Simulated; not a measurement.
# Eu4Au2P4O2, r2SCAN: a self-consistent calculation at fixed positions

Program: an electronic-structure code (development build), plane waves with its own PAW datasets. The cell is a known structure type with other elements put in, at an estimated volume. It was generated, and needn't be a real material.

## Input

Lengths are in Å, energies in eV and positions fractional. Keys for the starting density, mixing and convergence are left out.

```yaml
crystal:
  lattice:
    - [0.0, 4.306441, 0.0]
    - [7.658023, -2.153221, 0.0]
    - [-1.03802, 2.153221, -7.647725]
  atoms:
    - { symbol: Eu, position: [0.13209, 0.95247, 0.68829] }
    - { symbol: Eu, position: [0.86791, 0.04753, 0.31171] }
    - { symbol: Eu, position: [0.17322, 0.61468, 0.26824] }
    - { symbol: Eu, position: [0.82678, 0.38532, 0.73176] }
    - { symbol: Au, position: [0.4117, 0.69816, 0.87476] }
    - { symbol: Au, position: [0.5883, 0.30184, 0.12524] }
    - { symbol: P, position: [0.1487, 0.2689, 0.9715] }
    - { symbol: P, position: [0.8513, 0.7311, 0.0285] }
    - { symbol: P, position: [0.5495, 0.646, 0.547] }
    - { symbol: P, position: [0.4505, 0.354, 0.453] }
    - { symbol: O, position: [0.277, 0.9241, 0.3701] }
    - { symbol: O, position: [0.723, 0.0759, 0.6299] }
kpoints:
  mp_grid: { grid: [5, 3, 3], shift: [0.5, 0.0, 0.0] }
magnetization:
  spin_polarized: false
scf:
  occupations: { method: fermi_dirac }
  lower_state_search: standard
hamiltonian:
  pseudopotentials: { kind: paw }
  xc: r2scan
basis:
  ecutwfc: 500
```

## Result

- Free energy: -65607.7506 eV per cell, -5467.3126 eV per atom (its zero depends on the PAW datasets)
- Energy extrapolated to zero smearing: -65607.6235 eV per cell
- Valence electrons: 138
- k-points at the start of the run: 23
- Spin: not polarised

Electrons near each atom are the smooth valence density's integral over a sphere (radii in Å: Eu 1.40, Au 1.40, P 1.39, O 0.95). The spheres may overlap, only waves up to 11 Å⁻¹ are summed, and the values aren't ionic charges.

| Atom | Electrons |
|---|---|
| Eu 1 | 14.60 |
| Eu 2 | 14.60 |
| Eu 3 | 14.64 |
| Eu 4 | 14.64 |
| Au 5 | 18.00 |
| Au 6 | 18.00 |
| P 7 | 4.60 |
| P 8 | 4.60 |
| P 9 | 4.60 |
| P 10 | 4.60 |
| O 11 | 5.65 |
| O 12 | 5.65 |

Long-wave Fourier components of the smooth valence density, as its integral over the cell times exp(-iG·r), in electrons:

| h k l | d, Å | Re | Im |
|---|---|---|---|
| 0 0 1 | 7.648 | 2.18 | 0.00 |
| 0 1 0 | 7.588 | -0.92 | 0.00 |
| 0 1 -1 | 5.790 | -10.6 | 0.00 |
| 0 1 1 | 5.057 | -25.6 | 0.00 |
| 1 0 0 | 4.036 | -1.11 | 0.00 |
| 1 -1 1 | 4.036 | -1.13 | 0.00 |
| 1 0 1 | 3.962 | -15.8 | 0.00 |
| 1 -1 0 | 3.962 | -15.8 | 0.00 |
| 0 0 2 | 3.824 | -29.8 | 0.00 |
| 0 2 0 | 3.794 | -0.94 | 0.00 |
| 0 1 -2 | 3.616 | 22.5 | 0.00 |
| 0 2 -1 | 3.597 | -15.2 | 0.00 |
| 1 0 -1 | 3.275 | -12.7 | 0.00 |
| 1 -1 2 | 3.275 | -12.7 | 0.00 |

This state isn't known to be the ground state.
